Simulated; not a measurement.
# Au5KC6Ba2Te2, PBE: a self-consistent calculation at fixed positions

Program: an electronic-structure code (development build), plane waves with its own PAW datasets. The cell is a stack of two films. It was generated, and needn't be a real material.

## Input

Lengths are in Å, energies in eV and positions fractional. Keys for the starting density, mixing and convergence are left out.

```yaml
crystal:
  lattice:
    - [5.956581, -0.046236, 0.051435]
    - [0.036317, -4.591293, -0.032479]
    - [0.113213, 0.091015, 13.191735]
  atoms:
    - { symbol: Au, position: [0.699417, 0.799206, 0.343575] }
    - { symbol: Au, position: [0.453152, 0.791899, 0.155259] }
    - { symbol: Au, position: [0.20381, 0.796712, 0.343688] }
    - { symbol: Au, position: [0.449995, 0.304522, 0.280471] }
    - { symbol: Au, position: [0.452512, 0.299069, 0.031657] }
    - { symbol: K, position: [0.95907, 0.303478, 0.157353] }
    - { symbol: C, position: [0.448976, 0.161292, 0.595686] }
    - { symbol: C, position: [0.953461, 0.651668, 0.785003] }
    - { symbol: C, position: [0.425827, 0.648242, 0.788058] }
    - { symbol: C, position: [0.925716, 0.162245, 0.598641] }
    - { symbol: C, position: [0.691414, 0.734202, 0.475615] }
    - { symbol: C, position: [0.18643, 0.074408, 0.909522] }
    - { symbol: Ba, position: [0.687745, 0.165735, 0.793555] }
    - { symbol: Ba, position: [0.191644, 0.647442, 0.588222] }
    - { symbol: Te, position: [0.688363, 0.129414, 0.497311] }
    - { symbol: Te, position: [0.18773, 0.682848, 0.883461] }
kpoints:
  mp_grid: { grid: [3, 4, 2], shift: [0.0, 0.5, 0.5] }
magnetization:
  spin_polarized: false
scf:
  occupations: { method: fermi_dirac }
  lower_state_search: "off"
hamiltonian:
  pseudopotentials: { kind: paw }
  xc: pbe
total_charge: -2
basis:
  ecutwfc: 420
```

## Result

- Free energy: -94603.9982 eV per cell, -5912.7499 eV per atom (its zero depends on the PAW datasets)
- Energy extrapolated to zero smearing: -94603.8025 eV per cell
- Valence electrons: 182
- k-points at the start of the run: 12
- Spin: not polarised

Electrons near each atom are the smooth valence density's integral over a sphere (radii in Å: Au 1.40, K 1.40, C 1.06, Ba 1.40, Te 1.40). The spheres may overlap, only waves up to 11 Å⁻¹ are summed, and the values aren't ionic charges.

| Atom | Electrons |
|---|---|
| Au 1 | 18.39 |
| Au 2 | 17.85 |
| Au 3 | 17.81 |
| Au 4 | 17.87 |
| Au 5 | 17.80 |
| K 6 | 7.85 |
| C 7 | 3.66 |
| C 8 | 3.64 |
| C 9 | 3.69 |
| C 10 | 3.59 |
| C 11 | 4.25 |
| C 12 | 3.72 |
| Ba 13 | 7.46 |
| Ba 14 | 7.47 |
| Te 15 | 15.13 |
| Te 16 | 15.09 |

Long-wave Fourier components of the smooth valence density, as its integral over the cell times exp(-iG·r), in electrons:

| h k l | d, Å | Re | Im |
|---|---|---|---|
| 0 0 1 | 13.189 | -5.41 | -37.4 |
| 0 0 2 | 6.595 | -9.46 | 20.5 |
| 1 0 0 | 5.955 | -41.0 | -13.4 |
| 1 0 1 | 5.463 | -9.10 | 3.36 |
| 1 0 -1 | 5.393 | -8.23 | -54.4 |
| 0 1 0 | 4.590 | 5.97 | 11.9 |
| 1 0 2 | 4.459 | 3.89 | 16.1 |
| 0 0 3 | 4.396 | 0.56 | 7.97 |
| 1 0 -2 | 4.382 | -2.38 | -3.61 |
| 0 1 -1 | 4.355 | -24.5 | -4.04 |
| 0 1 1 | 4.316 | -8.23 | -15.0 |
| 0 1 -2 | 3.793 | 33.3 | -21.8 |
| 0 1 2 | 3.743 | -22.4 | -14.8 |
| 1 1 0 | 3.664 | 15.6 | 29.5 |

This state isn't known to be the ground state.
